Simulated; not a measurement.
# F2Cr, revPBE: a self-consistent calculation at fixed positions

Program: an electronic-structure code (development build), plane waves with its own PAW datasets. The cell is a known structure type with other elements put in, at an estimated volume. It was generated, and needn't be a real material.

## Input

Lengths are in Å, energies in eV and positions fractional. Keys for the starting density, mixing and convergence are left out.

```yaml
crystal:
  lattice:
    - [0.0, 2.14986, 2.14986]
    - [2.14986, 0.0, 2.14986]
    - [2.14986, 2.14986, 0.0]
  atoms:
    - { symbol: F, position: [0.25, 0.25, 0.25] }
    - { symbol: F, position: [0.75, 0.75, 0.75] }
    - { symbol: Cr, position: [0.0, 0.0, 0.0] }
kpoints:
  mp_grid: { grid: [7, 7, 7], shift: [0.0, 0.0, 0.0] }
magnetization:
  spin_polarized: false
scf:
  occupations: { method: fermi_dirac, width: 0.0709 }
  lower_state_search: "off"
hamiltonian:
  pseudopotentials: { kind: paw }
  xc: revpbe
basis:
  ecutwfc: 420
```

## Result

- Free energy: -4995.4067 eV per cell, -1665.1356 eV per atom (its zero depends on the PAW datasets)
- Energy extrapolated to zero smearing: -4995.4066 eV per cell
- Valence electrons: 28
- k-points at the start of the run: 20
- Spin: not polarised

Electrons near each atom are the smooth valence density's integral over a sphere (radii in Å: F 0.96, Cr 1.40). The spheres may overlap, only waves up to 11 Å⁻¹ are summed, and the values aren't ionic charges.

| Atom | Electrons |
|---|---|
| F 1 | 7.04 |
| F 2 | 7.04 |
| Cr 3 | 16.18 |

Long-wave Fourier components of the smooth valence density, as its integral over the cell times exp(-iG·r), in electrons:

| h k l | d, Å | Re | Im |
|---|---|---|---|
| 0 0 1 | 2.482 | 8.30 | 0.00 |
| 0 1 0 | 2.482 | 8.30 | 0.00 |
| 1 0 0 | 2.482 | 8.30 | 0.00 |
| 1 1 1 | 2.482 | 8.30 | 0.00 |
| 0 1 1 | 2.150 | -1.27 | 0.00 |
| 1 0 1 | 2.150 | -1.27 | 0.00 |
| 1 1 0 | 2.150 | -1.27 | 0.00 |
| 0 1 -1 | 1.520 | 10.2 | 0.00 |
| 1 0 -1 | 1.520 | 10.2 | 0.00 |
| 1 1 2 | 1.520 | 10.2 | 0.00 |
| 1 2 1 | 1.520 | 10.2 | 0.00 |
| 1 -1 0 | 1.520 | 10.2 | 0.00 |
| 2 1 1 | 1.520 | 10.2 | 0.00 |
| 1 2 2 | 1.296 | 3.44 | 0.00 |

This state isn't known to be the ground state.
